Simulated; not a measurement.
# NiO2H2, PBE0: a self-consistent calculation at fixed positions

Program: an electronic-structure code (development build), plane waves with its own PAW datasets. The cell is strained, with displaced atoms. It was generated, and needn't be a real material.

## Input

Lengths are in Å, energies in eV and positions fractional. Keys for the starting density, mixing and convergence are left out.

```yaml
crystal:
  lattice:
    - [3.127956, 0.007999, 0.005639]
    - [-1.557051, 2.704332, -0.00167]
    - [0.008307, 0.001955, 4.612772]
  atoms:
    - { symbol: Ni, position: [0.006211, 0.021944, 0.001374], spin: 2.0 }
    - { symbol: O, position: [0.355496, 0.681172, 0.224776], spin: 0.0 }
    - { symbol: O, position: [0.703715, 0.360418, 0.803128], spin: 0.0 }
    - { symbol: H, position: [0.339083, 0.690703, 0.436988], spin: 0.0 }
    - { symbol: H, position: [0.666665, 0.325526, 0.535017], spin: 0.0 }
kpoints:
  mp_grid: { grid: [4, 4, 2], shift: [0, 0, 0] }
magnetization:
  spin_polarized: true
scf:
  occupations: { method: fermi_dirac }
hamiltonian:
  pseudopotentials: { kind: paw }
  xc: pbe0
basis:
  ecutwfc: 420
```

## Result

The hybrid ran on the mesh above. Its free energy and density were then corrected to a 7×7×4 mesh, by adding the change that a PBE run showed between the two meshes.

- Free energy: -7004.1320 eV per cell, -1400.8264 eV per atom (its zero depends on the PAW datasets)
- Valence electrons: 32
- k-points at the start of the run: 20
- Spin: collinear
- Total spin moment of the cell: about 2.0 μB

Electrons near each atom are the smooth valence density's integral over a sphere (radii in Å: Ni 1.38, O 0.95, H 0.66). The spheres may overlap, only waves up to 11 Å⁻¹ are summed, and the values aren't ionic charges. The spin moments are the program's own, from other spheres that don't overlap.

| Atom | Electrons | Spin moment, μB |
|---|---|---|
| Ni 1 | 17.77 | 1.70 |
| O 2 | 5.89 | 0.05 |
| O 3 | 5.72 | 0.09 |
| H 4 | 1.02 | 0.00 |
| H 5 | 0.59 | 0.00 |

Long-wave Fourier components of the smooth valence density, as its integral over the cell times exp(-iG·r), in electrons:

| h k l | d, Å | Re | Im |
|---|---|---|---|
| 0 0 1 | 4.613 | 16.9 | -0.49 |
| 1 0 0 | 2.715 | 8.57 | 0.18 |
| 0 1 0 | 2.708 | 7.90 | -1.12 |
| 1 -1 0 | 2.703 | 8.01 | 1.52 |
| 1 0 1 | 2.343 | 5.04 | 1.41 |
| 0 1 1 | 2.336 | 17.1 | -2.79 |
| 1 0 -1 | 2.336 | 17.8 | -0.97 |
| 1 -1 1 | 2.335 | 17.5 | 0.39 |
| 0 1 -1 | 2.335 | 4.80 | -1.27 |
| 1 -1 -1 | 2.329 | 4.88 | 0.99 |
| 0 0 2 | 2.306 | 5.82 | 1.03 |
| 1 0 2 | 1.761 | 9.43 | -0.49 |
| 1 -1 2 | 1.757 | 12.9 | -0.32 |
| 0 1 2 | 1.757 | 12.8 | -2.82 |

This state isn't known to be the ground state.
